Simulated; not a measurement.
# ThGa, r2SCANh: a self-consistent calculation at fixed positions

Program: an electronic-structure code (development build), plane waves with its own PAW datasets. The cell is a known structure type with other elements put in, at an estimated volume. It was generated, and needn't be a real material.

## Input

Lengths are in Å, energies in eV and positions fractional. Keys for the starting density, mixing and convergence are left out.

```yaml
crystal:
  lattice:
    - [0.0, 2.968253, 2.968253]
    - [2.968253, 0.0, 2.968253]
    - [2.968253, 2.968253, 0.0]
  atoms:
    - { symbol: Th, position: [0.0, 0.0, 0.0] }
    - { symbol: Ga, position: [0.5, 0.5, 0.5] }
kpoints:
  mp_grid: { grid: [3, 3, 3], shift: [0, 0, 0] }
magnetization:
  spin_polarized: false
scf:
  occupations: { method: fermi_dirac }
hamiltonian:
  pseudopotentials: { kind: paw }
  xc: r2scanh
basis:
  ecutwfc: 500
```

## Result

The hybrid ran on the mesh above. Its free energy and density were then corrected to a 5×5×5 mesh, by adding the change that an r2SCAN run showed between the two meshes.

- Free energy: -17033.4978 eV per cell, -8516.7489 eV per atom (its zero depends on the PAW datasets)
- Valence electrons: 25
- k-points at the start of the run: 4
- Spin: not polarised

Electrons near each atom are the smooth valence density's integral over a sphere (radii in Å: Th 1.40, Ga 1.40). The spheres may overlap, only waves up to 11 Å⁻¹ are summed, and the values aren't ionic charges.

| Atom | Electrons |
|---|---|
| Th 1 | 8.47 |
| Ga 2 | 12.41 |

Long-wave Fourier components of the smooth valence density, as its integral over the cell times exp(-iG·r), in electrons:

| h k l | d, Å | Re | Im |
|---|---|---|---|
| 0 1 0 | 3.427 | -5.02 | 0.00 |
| 1 0 0 | 3.427 | -5.02 | 0.00 |
| 0 0 1 | 3.427 | -5.02 | 0.00 |
| 1 1 1 | 3.427 | -5.02 | 0.00 |
| 0 1 1 | 2.968 | 12.6 | 0.00 |
| 1 0 1 | 2.968 | 12.6 | 0.00 |
| 1 1 0 | 2.968 | 12.6 | 0.00 |
| 0 1 -1 | 2.099 | 8.47 | 0.00 |
| 1 0 -1 | 2.099 | 8.47 | 0.00 |
| 1 1 2 | 2.099 | 8.47 | 0.00 |
| 1 2 1 | 2.099 | 8.47 | 0.00 |
| 1 -1 0 | 2.099 | 8.47 | 0.00 |
| 2 1 1 | 2.099 | 8.47 | 0.00 |
| 0 2 1 | 1.790 | -5.80 | 0.00 |

This state isn't known to be the ground state.
